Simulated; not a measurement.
# Ni4Dy4, PBE: a self-consistent calculation at fixed positions

Program: an electronic-structure code (development build), plane waves with its own PAW datasets. The cell is strained, with displaced atoms. It was generated, and needn't be a real material.

## Input

Lengths are in Å, energies in eV and positions fractional. Keys for the starting density, mixing and convergence are left out.

```yaml
crystal:
  lattice:
    - [6.873048, 0.029244, 0.002798]
    - [0.017347, 4.103091, -0.050915]
    - [0.002165, -0.066421, 5.29653]
  atoms:
    - { symbol: Ni, position: [0.034282, 0.255031, 0.593368], spin: 2.0 }
    - { symbol: Ni, position: [0.478476, 0.716384, 0.043773], spin: 2.0 }
    - { symbol: Ni, position: [0.534608, 0.248724, 0.867726], spin: 2.0 }
    - { symbol: Ni, position: [0.949927, 0.716089, 0.36389], spin: 2.0 }
    - { symbol: Dy, position: [0.203517, 0.306406, 0.10984], spin: 5.0 }
    - { symbol: Dy, position: [0.290739, 0.772666, 0.632534], spin: 5.0 }
    - { symbol: Dy, position: [0.657315, 0.229093, 0.349609], spin: 5.0 }
    - { symbol: Dy, position: [0.829754, 0.7214, 0.880316], spin: 5.0 }
kpoints:
  mp_grid: { grid: [3, 5, 4], shift: [0.5, 0.0, 0.0] }
magnetization:
  spin_polarized: true
scf:
  occupations: { method: fermi_dirac, width: 0.0309 }
hamiltonian:
  pseudopotentials: { kind: paw }
  xc: pbe
basis:
  ecutwfc: 420
```

## Result

- Free energy: -65781.6903 eV per cell, -8222.7113 eV per atom (its zero depends on the PAW datasets)
- Energy extrapolated to zero smearing: -65781.6330 eV per cell
- Valence electrons: 152
- k-points at the start of the run: 31
- Spin: collinear
- Total spin moment of the cell: about 19.3 μB

Electrons near each atom are the smooth valence density's integral over a sphere (radii in Å: Ni 1.38, Dy 1.40). The spheres may overlap, only waves up to 11 Å⁻¹ are summed, and the values aren't ionic charges. The spin moments are the program's own, from other spheres that don't overlap.

| Atom | Electrons | Spin moment, μB |
|---|---|---|
| Ni 1 | 17.77 | 0.03 |
| Ni 2 | 18.10 | 0.05 |
| Ni 3 | 18.00 | 0.05 |
| Ni 4 | 17.77 | 0.03 |
| Dy 5 | 18.02 | 4.69 |
| Dy 6 | 18.03 | 4.69 |
| Dy 7 | 17.89 | 4.68 |
| Dy 8 | 17.98 | 4.70 |

Long-wave Fourier components of the smooth valence density, as its integral over the cell times exp(-iG·r), in electrons:

| h k l | d, Å | Re | Im |
|---|---|---|---|
| 1 0 0 | 6.873 | -1.28 | -0.83 |
| 0 0 1 | 5.295 | 6.53 | 3.96 |
| 1 0 1 | 4.197 | -25.7 | -2.75 |
| 1 0 -1 | 4.193 | -36.2 | 4.41 |
| 0 1 0 | 4.102 | -10.7 | -0.01 |
| 1 1 0 | 3.536 | -6.71 | 8.01 |
| 1 -1 0 | 3.509 | -2.42 | -4.70 |
| 2 0 0 | 3.436 | 15.6 | -1.66 |
| 0 1 -1 | 3.283 | -3.20 | 1.07 |
| 0 1 1 | 3.204 | -12.6 | 9.42 |
| 1 1 -1 | 2.969 | -28.8 | -2.94 |
| 1 -1 1 | 2.955 | 26.2 | 2.20 |
| 1 1 1 | 2.912 | -6.90 | 6.63 |
| 1 -1 -1 | 2.896 | 24.7 | 5.98 |

This state isn't known to be the ground state. An open f shell has many self-consistent states, and a run often ends in a higher one.
